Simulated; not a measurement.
# SnH6K2O6, revPBE: a self-consistent calculation at fixed positions

Program: an electronic-structure code (development build), plane waves with its own PAW datasets. The cell is a known structure type with other elements put in, at an estimated volume, with no exact symmetry. It was generated, and needn't be a real material.

## Input

Lengths are in Å, energies in eV and positions fractional. Keys for the starting density, mixing and convergence are left out.

```yaml
crystal:
  lattice:
    - [3.28172892, 1.93499651, 4.26705895]
    - [-3.24196733, 1.95538302, 4.22759856]
    - [0.03753628, -3.76287043, 4.19095181]
  atoms:
    - { symbol: Sn, position: [0.999447, 0.002023, 0.012017] }
    - { symbol: H, position: [0.23658, 0.354967, 0.800892] }
    - { symbol: H, position: [0.809702, 0.242722, 0.351778] }
    - { symbol: H, position: [0.358707, 0.798663, 0.236435] }
    - { symbol: H, position: [0.763685, 0.647514, 0.194064] }
    - { symbol: H, position: [0.202743, 0.767847, 0.630407] }
    - { symbol: H, position: [0.643268, 0.203142, 0.762565] }
    - { symbol: K, position: [0.280768, 0.30189, 0.284322] }
    - { symbol: K, position: [0.702724, 0.717432, 0.718482] }
    - { symbol: O, position: [0.29596, 0.1753, 0.787068] }
    - { symbol: O, position: [0.795984, 0.290264, 0.172466] }
    - { symbol: O, position: [0.171321, 0.804433, 0.28962] }
    - { symbol: O, position: [0.68882, 0.826022, 0.209452] }
    - { symbol: O, position: [0.208025, 0.701767, 0.816493] }
    - { symbol: O, position: [0.819117, 0.207998, 0.689151] }
kpoints:
  mp_grid: { grid: [4, 4, 4], shift: [0.0, 0.0, 0.5] }
magnetization:
  spin_polarized: false
scf:
  occupations: { method: cold, width: 0.0648 }
  lower_state_search: "off"
hamiltonian:
  pseudopotentials: { kind: paw }
  xc: revpbe
basis:
  ecutwfc: 420
```

## Result

- Free energy: -12624.4317 eV per cell, -841.6288 eV per atom (its zero depends on the PAW datasets)
- Energy extrapolated to zero smearing: -12624.4317 eV per cell
- Valence electrons: 74
- k-points at the start of the run: 32
- Spin: not polarised

Electrons near each atom are the smooth valence density's integral over a sphere (radii in Å: Sn 1.40, H 0.66, K 1.40, O 0.95). The spheres may overlap, only waves up to 11 Å⁻¹ are summed, and the values aren't ionic charges.

| Atom | Electrons |
|---|---|
| Sn 1 | 12.82 |
| H 2 | 1.04 |
| H 3 | 1.03 |
| H 4 | 0.97 |
| H 5 | 1.05 |
| H 6 | 0.98 |
| H 7 | 1.09 |
| K 8 | 7.86 |
| K 9 | 7.87 |
| O 10 | 5.86 |
| O 11 | 5.91 |
| O 12 | 5.89 |
| O 13 | 5.85 |
| O 14 | 5.83 |
| O 15 | 5.85 |

Long-wave Fourier components of the smooth valence density, as its integral over the cell times exp(-iG·r), in electrons:

| h k l | d, Å | Re | Im |
|---|---|---|---|
| 1 0 0 | 5.199 | 11.7 | -0.20 |
| 0 1 0 | 5.182 | 12.4 | -0.16 |
| 0 0 1 | 5.166 | 11.9 | -0.78 |
| 1 1 0 | 4.285 | 8.75 | -0.53 |
| 1 0 1 | 4.232 | 8.21 | -1.46 |
| 1 1 1 | 4.228 | 11.5 | -1.17 |
| 0 1 1 | 4.176 | 8.06 | -0.41 |
| 0 1 -1 | 3.296 | 8.63 | 0.99 |
| 1 0 -1 | 3.277 | 8.39 | 1.16 |
| 1 -1 0 | 3.262 | 8.36 | 1.60 |
| 1 1 -1 | 2.796 | 5.52 | 0.57 |
| 2 1 1 | 2.789 | 4.46 | -1.73 |
| 1 -1 1 | 2.771 | 6.51 | -0.61 |
| 1 2 1 | 2.768 | 3.95 | -1.96 |

This state isn't known to be the ground state.
